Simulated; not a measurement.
# Cr2O4H2, r2SCAN +U: a self-consistent calculation at fixed positions

Program: an electronic-structure code (development build), plane waves with its own PAW datasets. The cell matches entry 9012128 of the Crystallography Open Database, at 0.971 times its volume per atom.

## Input

Lengths are in Å, energies in eV and positions fractional. Keys for the starting density, mixing and convergence are left out.

```yaml
crystal:
  lattice:
    - [4.82560559, 0.0, 0.0]
    - [0.0, 4.28986732, 0.0]
    - [0.0, 0.0, 2.9341821]
  atoms:
    - { symbol: Cr, position: [0.0, 0.2384, 0.0] }
    - { symbol: Cr, position: [0.5, 0.7616, 0.5] }
    - { symbol: O, position: [0.3205, 0.4816, 0.0] }
    - { symbol: O, position: [0.8205, 0.5184, 0.5] }
    - { symbol: O, position: [0.6207, 0.9925, 0.0] }
    - { symbol: O, position: [0.1207, 0.0075, 0.5] }
    - { symbol: H, position: [0.5093, 0.2044, 0.0] }
    - { symbol: H, position: [0.0093, 0.7956, 0.5] }
kpoints:
  mp_grid: { grid: [4, 4, 6], shift: [0.5, 0.0, 0.0] }
magnetization:
  spin_polarized: true
scf:
  occupations: { method: fermi_dirac }
hamiltonian:
  pseudopotentials: { kind: paw }
  xc: r2scan
  hubbard:
    projectors: all-electron-ortho-atomic
    sites: [{ species: Cr, l: d, u_eff: 6.75 }]
basis:
  ecutwfc: 500
```

## Result

- Free energy: -9068.6584 eV per cell, -1133.5823 eV per atom (its zero depends on the PAW datasets)
- Energy extrapolated to zero smearing: -9068.6584 eV per cell
- Valence electrons: 54
- k-points at the start of the run: 24
- Spin: collinear
- Total spin moment of the cell: about 6.0 μB

Electrons near each atom are the smooth valence density's integral over a sphere (radii in Å: Cr 1.40, O 0.95, H 0.66). The spheres may overlap, only waves up to 11 Å⁻¹ are summed, and the values aren't ionic charges. The spin moments are the program's own, from other spheres that don't overlap.

| Atom | Electrons | Spin moment, μB |
|---|---|---|
| Cr 1 | 14.25 | 2.41 |
| Cr 2 | 14.25 | 2.41 |
| O 3 | 5.83 | -0.04 |
| O 4 | 5.83 | -0.04 |
| O 5 | 6.03 | -0.02 |
| O 6 | 6.03 | -0.02 |
| H 7 | 0.91 | 0.01 |
| H 8 | 0.91 | 0.01 |

Long-wave Fourier components of the smooth valence density, as the integral over the cell of the density times exp(-iG·r), in electrons:

| h k l | d, Å | Re | Im |
|---|---|---|---|
| 0 1 0 | 4.290 | 1.86 | 0.00 |
| 1 1 0 | 3.206 | -1.23 | -17.9 |
| 1 -1 0 | 3.206 | 1.23 | 17.9 |
| 1 0 1 | 2.507 | 6.24 | -1.69 |
| 1 0 -1 | 2.507 | 6.24 | -1.69 |
| 0 1 1 | 2.422 | 0.00 | -17.1 |
| 0 1 -1 | 2.422 | 0.00 | -17.1 |
| 2 0 0 | 2.413 | 12.1 | -1.81 |
| 1 1 1 | 2.165 | -1.25 | 10.8 |
| 1 1 -1 | 2.165 | -1.25 | 10.8 |
| 1 -1 1 | 2.165 | -1.25 | 10.8 |
| 1 -1 -1 | 2.165 | -1.25 | 10.8 |
| 0 2 0 | 2.145 | -1.32 | 0.00 |
| 2 1 0 | 2.103 | 5.75 | -11.7 |

This state isn't known to be the ground state.
